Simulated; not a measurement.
# Ti2As2Te2, r2SCAN: a self-consistent calculation at fixed positions

Program: an electronic-structure code (development build), plane waves with its own PAW datasets. The cell is strained, with displaced atoms. It was generated, and needn't be a real material.

## Input

Lengths are in Å, energies in eV and positions fractional. Keys for the starting density, mixing and convergence are left out.

```yaml
crystal:
  lattice:
    - [-0.008547, 5.533955, 0.035805]
    - [3.66199, -0.005818, 0.078891]
    - [1.685476, 2.720434, -6.357088]
  atoms:
    - { symbol: Ti, position: [0.105308, 0.596848, 0.763071] }
    - { symbol: Ti, position: [0.887212, 0.38739, 0.227815] }
    - { symbol: As, position: [0.263895, 0.999312, 0.00353] }
    - { symbol: As, position: [0.736776, 0.006394, 0.009164] }
    - { symbol: Te, position: [0.291982, 0.295032, 0.423976] }
    - { symbol: Te, position: [0.698617, 0.702736, 0.583461] }
kpoints:
  mp_grid: { grid: [4, 5, 3], shift: [0.0, 0.5, 0.0] }
magnetization:
  spin_polarized: false
scf:
  occupations: { method: gaussian, width: 0.0366 }
  lower_state_search: "off"
hamiltonian:
  pseudopotentials: { kind: paw }
  xc: r2scan
basis:
  ecutwfc: 500
```

## Result

- Free energy: -28731.5893 eV per cell, -4788.5982 eV per atom (its zero depends on the PAW datasets)
- Energy extrapolated to zero smearing: -28731.5879 eV per cell
- Valence electrons: 86
- k-points at the start of the run: 31
- Spin: not polarised

Electrons near each atom are the smooth valence density's integral over a sphere (radii in Å: Ti 1.40, As 1.40, Te 1.40). The spheres may overlap, only waves up to 11 Å⁻¹ are summed, and the values aren't ionic charges.

| Atom | Electrons |
|---|---|
| Ti 1 | 10.72 |
| Ti 2 | 10.74 |
| As 3 | 14.04 |
| As 4 | 14.09 |
| Te 5 | 14.14 |
| Te 6 | 14.12 |

Long-wave Fourier components of the smooth valence density, as its integral over the cell times exp(-iG·r), in electrons:

| h k l | d, Å | Re | Im |
|---|---|---|---|
| 0 0 1 | 6.410 | 4.92 | -0.44 |
| 1 0 0 | 5.105 | 5.52 | 0.14 |
| 1 0 1 | 5.056 | 6.89 | 0.76 |
| 0 1 0 | 3.560 | 3.15 | -1.10 |
| 0 1 1 | 3.479 | 6.33 | -2.09 |
| 1 0 -1 | 3.404 | 4.01 | 0.76 |
| 1 0 2 | 3.360 | 2.72 | -0.94 |
| 0 0 2 | 3.205 | 16.8 | -3.03 |
| 1 -1 0 | 3.057 | 2.27 | 0.80 |
| 1 1 1 | 3.047 | 3.64 | -1.19 |
| 0 1 -1 | 2.841 | 39.1 | 0.94 |
| 1 1 0 | 2.800 | -19.0 | -0.74 |
| 1 -1 1 | 2.791 | -19.0 | 0.06 |
| 2 0 1 | 2.767 | 11.9 | 2.48 |

This state isn't known to be the ground state.
